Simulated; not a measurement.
# Sr4Sb4Zn2, r2SCANh: a self-consistent calculation at fixed positions

Program: an electronic-structure code (development build), plane waves with its own PAW datasets. The cell is a known structure type with other elements put in, then strained and with its atoms displaced. It was generated, and needn't be a real material.

## Input

Lengths are in Å, energies in eV and positions fractional. Keys for the starting density, mixing and convergence are left out.

```yaml
crystal:
  lattice:
    - [-0.04695, 0.087395, 6.690317]
    - [6.71957, -3.545045, 3.252332]
    - [6.696747, 3.407933, -3.347673]
  atoms:
    - { symbol: Sr, position: [0.308581, 0.057683, 0.672408] }
    - { symbol: Sr, position: [0.709043, 0.925154, 0.338049] }
    - { symbol: Sr, position: [0.224375, 0.656857, 0.079343] }
    - { symbol: Sr, position: [0.786745, 0.343653, 0.923347] }
    - { symbol: Sb, position: [0.297953, 0.819027, 0.412799] }
    - { symbol: Sb, position: [0.697285, 0.201757, 0.597011] }
    - { symbol: Sb, position: [0.229271, 0.399031, 0.823978] }
    - { symbol: Sb, position: [0.791933, 0.596117, 0.188444] }
    - { symbol: Zn, position: [0.254697, 0.499211, 0.49049] }
    - { symbol: Zn, position: [0.77626, 0.487346, 0.528584] }
kpoints:
  mp_grid: { grid: [2, 2, 2], shift: [0, 0, 0] }
magnetization:
  spin_polarized: false
scf:
  occupations: { method: fermi_dirac }
hamiltonian:
  pseudopotentials: { kind: paw }
  xc: r2scanh
basis:
  ecutwfc: 500
```

## Result

The hybrid ran on the mesh above. Its free energy and density were then corrected to a 4×3×3 mesh, by adding the change that an r2SCAN run showed between the two meshes.

- Free energy: -46876.4650 eV per cell, -4687.6465 eV per atom (its zero depends on the PAW datasets)
- Valence electrons: 124
- k-points at the start of the run: 8
- Spin: not polarised

Electrons near each atom are the smooth valence density's integral over a sphere (radii in Å: Sr 1.40, Sb 1.40, Zn 1.40). The spheres may overlap, only waves up to 11 Å⁻¹ are summed, and the values aren't ionic charges.

| Atom | Electrons |
|---|---|
| Sr 1 | 7.99 |
| Sr 2 | 8.00 |
| Sr 3 | 8.00 |
| Sr 4 | 8.03 |
| Sb 5 | 13.27 |
| Sb 6 | 13.35 |
| Sb 7 | 13.30 |
| Sb 8 | 13.29 |
| Zn 9 | 11.45 |
| Zn 10 | 11.42 |

Long-wave Fourier components of the smooth valence density, as its integral over the cell times exp(-iG·r), in electrons:

| h k l | d, Å | Re | Im |
|---|---|---|---|
| 0 1 1 | 6.707 | 29.4 | -1.11 |
| 0 1 0 | 6.283 | -28.0 | -1.07 |
| 0 0 1 | 6.182 | -26.6 | 1.66 |
| 1 0 -1 | 6.019 | -0.33 | 1.47 |
| 1 1 0 | 5.953 | 1.21 | -0.41 |
| 1 0 0 | 4.911 | -3.05 | -0.40 |
| 1 1 -1 | 4.787 | -1.64 | -0.22 |
| 1 -1 -1 | 4.008 | 17.5 | 2.37 |
| 1 1 1 | 3.918 | -15.6 | 2.33 |
| 1 2 0 | 3.903 | 17.6 | -3.10 |
| 1 0 -2 | 3.890 | -20.9 | -2.02 |
| 0 2 1 | 3.808 | -18.8 | -3.35 |
| 1 -1 -2 | 3.741 | 1.67 | -1.68 |
| 0 1 2 | 3.740 | -17.3 | 2.06 |

This state isn't known to be the ground state.
